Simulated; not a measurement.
# Sb3CuHf2As2CaZn2, r2SCAN: a self-consistent calculation at fixed positions

Program: an electronic-structure code (development build), plane waves with its own PAW datasets. The cell is a stack of two films. It was generated, and needn't be a real material.

## Input

Lengths are in Å, energies in eV and positions fractional. Keys for the starting density, mixing and convergence are left out.

```yaml
crystal:
  lattice:
    - [7.850765, 0.021375, 0.004901]
    - [0.011073, 4.087303, -0.020193]
    - [0.005262, -0.041852, 8.433483]
  atoms:
    - { symbol: Sb, position: [0.285119, 0.303471, 0.119909] }
    - { symbol: Cu, position: [0.286716, 0.71606, 0.359502] }
    - { symbol: Hf, position: [0.999182, 0.729711, 0.086423] }
    - { symbol: Hf, position: [0.565139, 0.135405, 0.354499] }
    - { symbol: Sb, position: [0.659364, 0.745393, 0.152426] }
    - { symbol: Sb, position: [0.929805, 0.280419, 0.380881] }
    - { symbol: As, position: [0.597579, 0.96555, 0.617954] }
    - { symbol: As, position: [0.090256, 0.975023, 0.862407] }
    - { symbol: Ca, position: [0.357929, 0.447991, 0.727233] }
    - { symbol: Zn, position: [0.942261, 0.914369, 0.582569] }
    - { symbol: Zn, position: [0.72662, 0.889949, 0.86092] }
kpoints:
  mp_grid: { grid: [3, 5, 2], shift: [0.0, 0.0, 0.5] }
magnetization:
  spin_polarized: false
scf:
  occupations: { method: fermi_dirac }
  lower_state_search: "off"
hamiltonian:
  pseudopotentials: { kind: paw }
  xc: r2scan
basis:
  ecutwfc: 500
```

## Result

- Free energy: -75795.6350 eV per cell, -6890.5123 eV per atom (its zero depends on the PAW datasets)
- Energy extrapolated to zero smearing: -75795.5638 eV per cell
- Valence electrons: 180
- k-points at the start of the run: 15
- Spin: not polarised

Electrons near each atom are the smooth valence density's integral over a sphere (radii in Å: Sb 1.40, Cu 1.40, Hf 1.40, As 1.40, Ca 1.40, Zn 1.40). The spheres may overlap, only waves up to 11 Å⁻¹ are summed, and the values aren't ionic charges.

| Atom | Electrons |
|---|---|
| Sb 1 | 13.19 |
| Cu 2 | 18.30 |
| Hf 3 | 24.14 |
| Hf 4 | 24.21 |
| Sb 5 | 13.50 |
| Sb 6 | 13.28 |
| As 7 | 14.43 |
| As 8 | 14.38 |
| Ca 9 | 8.36 |
| Zn 10 | 11.32 |
| Zn 11 | 11.26 |

Long-wave Fourier components of the smooth valence density, as its integral over the cell times exp(-iG·r), in electrons:

| h k l | d, Å | Re | Im |
|---|---|---|---|
| 0 0 1 | 8.433 | -2.83 | -32.8 |
| 1 0 0 | 7.851 | 3.48 | 4.83 |
| 1 0 1 | 5.750 | 21.4 | 0.12 |
| 1 0 -1 | 5.742 | 32.3 | -14.9 |
| 0 0 2 | 4.217 | -5.31 | 6.34 |
| 0 1 0 | 4.087 | 34.2 | 24.0 |
| 2 0 0 | 3.925 | 17.6 | -15.8 |
| 1 0 2 | 3.717 | 29.5 | -5.82 |
| 1 0 -2 | 3.713 | 16.7 | 14.2 |
| 0 1 -1 | 3.692 | -8.84 | 4.48 |
| 0 1 1 | 3.664 | -14.1 | 38.4 |
| 1 1 0 | 3.633 | -6.46 | 46.4 |
| 1 -1 0 | 3.617 | -1.13 | 4.59 |
| 2 0 1 | 3.561 | -4.82 | -12.8 |

This state isn't known to be the ground state.
